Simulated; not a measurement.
# Ba2ReYO6, PBE with spin-orbit coupling: a self-consistent calculation at fixed positions

Program: an electronic-structure code (development build), plane waves with its own PAW datasets. The cell is a known structure type with other elements put in, at an estimated volume. It was generated, and needn't be a real material.

## Input

Lengths are in Å, energies in eV and positions fractional. Keys for the starting density, mixing and convergence are left out.

```yaml
crystal:
  lattice:
    - [0.0, 4.296234, 4.296234]
    - [4.296234, 0.0, 4.296234]
    - [4.296234, 4.296234, 0.0]
  atoms:
    - { symbol: Ba, position: [0.25, 0.25, 0.25] }
    - { symbol: Ba, position: [0.75, 0.75, 0.75] }
    - { symbol: Re, position: [0.5, 0.5, 0.5] }
    - { symbol: "Y", position: [0.0, 0.0, 0.0] }
    - { symbol: O, position: [0.741, 0.259, 0.259] }
    - { symbol: O, position: [0.259, 0.741, 0.259] }
    - { symbol: O, position: [0.259, 0.741, 0.741] }
    - { symbol: O, position: [0.741, 0.259, 0.741] }
    - { symbol: O, position: [0.259, 0.259, 0.741] }
    - { symbol: O, position: [0.741, 0.741, 0.259] }
kpoints:
  mp_grid: { grid: [4, 4, 4], shift: [0.0, 0.0, 0.0] }
magnetization:
  noncollinear: true
  spin_orbit: true
scf:
  occupations: { method: cold, width: 0.173 }
hamiltonian:
  pseudopotentials: { kind: paw_fr }
  xc: pbe
basis:
  ecutwfc: 420
```

## Result

- Free energy: -30068.6125 eV per cell, -3006.8612 eV per atom (its zero depends on the PAW datasets)
- Energy extrapolated to zero smearing: -30068.6084 eV per cell
- Valence electrons: 82
- k-points at the start of the run: 8
- Spin: spinor wavefunctions, with every site's spin moment under 0.01 μB

Electrons near each atom are the smooth valence density's integral over a sphere (radii in Å: Ba 1.40, Re 1.40, Y 1.40, O 0.95). The spheres may overlap, only waves up to 11 Å⁻¹ are summed, and the values aren't ionic charges.

| Atom | Electrons |
|---|---|
| Ba 1 | 7.32 |
| Ba 2 | 7.32 |
| Re 3 | 13.66 |
| Y 4 | 9.20 |
| O 5 | 5.64 |
| O 6 | 5.64 |
| O 7 | 5.64 |
| O 8 | 5.64 |
| O 9 | 5.64 |
| O 10 | 5.64 |

Long-wave Fourier components of the smooth valence density, as its integral over the cell times exp(-iG·r), in electrons:

| h k l | d, Å | Re | Im |
|---|---|---|---|
| 0 0 1 | 4.961 | -5.41 | 0.00 |
| 0 1 0 | 4.961 | -5.41 | 0.00 |
| 1 0 0 | 4.961 | -5.41 | 0.00 |
| 1 1 1 | 4.961 | -5.41 | 0.00 |
| 0 1 1 | 4.296 | 17.4 | 0.00 |
| 1 0 1 | 4.296 | 17.4 | 0.00 |
| 1 1 0 | 4.296 | 17.4 | 0.00 |
| 0 1 -1 | 3.038 | 11.5 | 0.00 |
| 1 0 -1 | 3.038 | 11.5 | 0.00 |
| 1 1 2 | 3.038 | 11.5 | 0.00 |
| 1 2 1 | 3.038 | 11.5 | 0.00 |
| 1 -1 0 | 3.038 | 11.5 | 0.00 |
| 2 1 1 | 3.038 | 11.5 | 0.00 |
| 0 1 2 | 2.591 | -1.90 | 0.00 |

A later search on this cell and these settings reached a state 11 meV per atom lower, so the state above isn't the ground state.
